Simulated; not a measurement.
# ClErO4Bi2, a composed functional +U: a self-consistent calculation at fixed positions

Program: an electronic-structure code (development build), plane waves with its own PAW datasets. The cell is a known structure type with other elements put in, at an estimated volume. It was generated, and needn't be a real material.

## Input

Lengths are in Å, energies in eV and positions fractional. Keys for the starting density, mixing and convergence are left out.

```yaml
crystal:
  lattice:
    - [3.87379814, 0.0, 0.0]
    - [0.0, 3.87379814, 0.0]
    - [0.0, 0.0, 8.97320335]
  atoms:
    - { symbol: Cl, position: [0.0, 0.0, 0.5] }
    - { symbol: Er, position: [0.0, 0.0, 0.0] }
    - { symbol: O, position: [0.5, 0.0, 0.848] }
    - { symbol: O, position: [0.0, 0.5, 0.848] }
    - { symbol: O, position: [0.5, 0.0, 0.152] }
    - { symbol: O, position: [0.0, 0.5, 0.152] }
    - { symbol: Bi, position: [0.5, 0.5, 0.7193] }
    - { symbol: Bi, position: [0.5, 0.5, 0.2807] }
kpoints:
  mp_grid: { grid: [5, 5, 2], shift: [0.5, 0.5, 0.5] }
magnetization:
  spin_polarized: false
scf:
  occupations: { method: fermi_dirac }
hamiltonian:
  pseudopotentials: { kind: paw }
  xc: { exchange: r2scan, correlation: pbe }
  hubbard:
    projectors: all-electron-ortho-atomic
    sites: [{ species: Er, l: f, u_eff: 2.95 }]
basis:
  ecutwfc: 500
```

## Result

- Free energy: -40276.8713 eV per cell, -5034.6089 eV per atom (its zero depends on the PAW datasets)
- Energy extrapolated to zero smearing: -40276.8055 eV per cell
- Valence electrons: 83
- k-points at the start of the run: 25 (the crystal's symmetry wasn't imposed)
- Spin: not polarised

Electrons near each atom are the smooth valence density's integral over a sphere (radii in Å: Cl 1.28, Er 1.40, O 0.95, Bi 1.40). The spheres may overlap, only waves up to 11 Å⁻¹ are summed, and the values aren't ionic charges.

| Atom | Electrons |
|---|---|
| Cl 1 | 6.23 |
| Er 2 | 19.89 |
| O 3 | 5.73 |
| O 4 | 5.73 |
| O 5 | 5.73 |
| O 6 | 5.73 |
| Bi 7 | 12.64 |
| Bi 8 | 12.64 |

Eigenvalues of the Hubbard occupation matrices (for one spin):

- Er 2 4f: 0.05 0.54 1.00 1.00 1.00 1.00 1.00

Long-wave Fourier components of the smooth valence density, as its integral over the cell times exp(-iG·r), in electrons:

| h k l | d, Å | Re | Im |
|---|---|---|---|
| 0 0 1 | 8.973 | 22.4 | 0.00 |
| 0 0 2 | 4.487 | -4.15 | 0.00 |
| 0 1 0 | 3.874 | 1.91 | 0.00 |
| 1 0 0 | 3.874 | 1.90 | 0.00 |
| 0 1 1 | 3.557 | 15.2 | 0.00 |
| 0 1 -1 | 3.557 | 15.2 | 0.00 |
| 1 0 1 | 3.557 | 15.2 | 0.00 |
| 1 0 -1 | 3.557 | 15.2 | 0.00 |
| 0 0 3 | 2.991 | 1.99 | 0.00 |
| 0 1 2 | 2.932 | 31.8 | 0.00 |
| 0 1 -2 | 2.932 | 31.8 | 0.00 |
| 1 0 2 | 2.932 | 31.8 | 0.00 |
| 1 0 -2 | 2.932 | 31.8 | 0.00 |
| 1 1 0 | 2.739 | 13.7 | 0.00 |

This state isn't known to be the ground state.
